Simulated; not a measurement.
# Ga4Te6, a composed functional: a self-consistent calculation at fixed positions

Program: an electronic-structure code (development build), plane waves with its own PAW datasets. The cell is a known structure type with other elements put in, at an estimated volume. It was generated, and needn't be a real material.

## Input

Lengths are in Å, energies in eV and positions fractional. Keys for the starting density, mixing and convergence are left out.

```yaml
crystal:
  lattice:
    - [0.0, 4.014261, 0.0]
    - [7.162838, -2.00713, 0.0]
    - [0.883586, 0.0, -9.822951]
  atoms:
    - { symbol: Ga, position: [0.61211, 0.22422, 0.55831] }
    - { symbol: Ga, position: [0.38789, 0.77578, 0.44169] }
    - { symbol: Ga, position: [0.20338, 0.40676, 0.85871] }
    - { symbol: Ga, position: [0.79662, 0.59324, 0.14129] }
    - { symbol: Te, position: [0.02929, 0.05858, 0.71286] }
    - { symbol: Te, position: [0.97071, 0.94142, 0.28714] }
    - { symbol: Te, position: [0.77848, 0.55696, 0.66021] }
    - { symbol: Te, position: [0.22152, 0.44304, 0.33979] }
    - { symbol: Te, position: [0.37395, 0.7479, 0.9647] }
    - { symbol: Te, position: [0.62605, 0.2521, 0.0353] }
kpoints:
  mp_grid: { grid: [4, 2, 1], shift: [0, 0, 0] }
magnetization:
  spin_polarized: false
scf:
  occupations: { method: fermi_dirac }
hamiltonian:
  pseudopotentials: { kind: paw }
  xc:
    exchange: pbe
    correlation: pbe
    exx: { coeff: 0.436, omega: 0.102 }
basis:
  ecutwfc: 420
```

## Result

The hybrid ran on the mesh above. Its free energy and density were then corrected to a 5×3×2 mesh, by adding the change that a PBE run showed between the two meshes.

- Free energy: -57062.6636 eV per cell, -5706.2664 eV per atom (its zero depends on the PAW datasets)
- Valence electrons: 148
- k-points at the start of the run: 6
- Spin: not polarised

Electrons near each atom are the smooth valence density's integral over a sphere (radii in Å: Ga 1.40, Te 1.40). The spheres may overlap, only waves up to 11 Å⁻¹ are summed, and the values aren't ionic charges.

| Atom | Electrons |
|---|---|
| Ga 1 | 11.71 |
| Ga 2 | 11.71 |
| Ga 3 | 11.72 |
| Ga 4 | 11.72 |
| Te 5 | 14.04 |
| Te 6 | 14.04 |
| Te 7 | 14.10 |
| Te 8 | 14.10 |
| Te 9 | 14.06 |
| Te 10 | 14.06 |

Long-wave Fourier components of the smooth valence density, as the integral over the cell of the density times exp(-iG·r), in electrons:

| h k l | d, Å | Re | Im |
|---|---|---|---|
| 0 0 1 | 9.823 | -1.14 | 0.00 |
| 0 1 0 | 7.134 | -16.6 | 0.00 |
| 0 1 1 | 6.035 | 5.40 | 0.00 |
| 0 1 -1 | 5.541 | -21.4 | 0.00 |
| 0 0 2 | 4.912 | 1.20 | 0.00 |
| 0 1 2 | 4.226 | -13.6 | 0.00 |
| 0 1 -2 | 3.886 | 4.46 | 0.00 |
| 1 0 0 | 3.864 | 0.85 | 0.00 |
| 1 -1 0 | 3.864 | 0.85 | 0.00 |
| 1 0 1 | 3.626 | -5.06 | 0.00 |
| 1 -1 -1 | 3.626 | -5.05 | 0.00 |
| 0 2 0 | 3.567 | -0.34 | 0.00 |
| 1 0 -1 | 3.567 | -3.52 | 0.00 |
| 1 -1 1 | 3.567 | -3.52 | 0.00 |

This state isn't known to be the ground state.
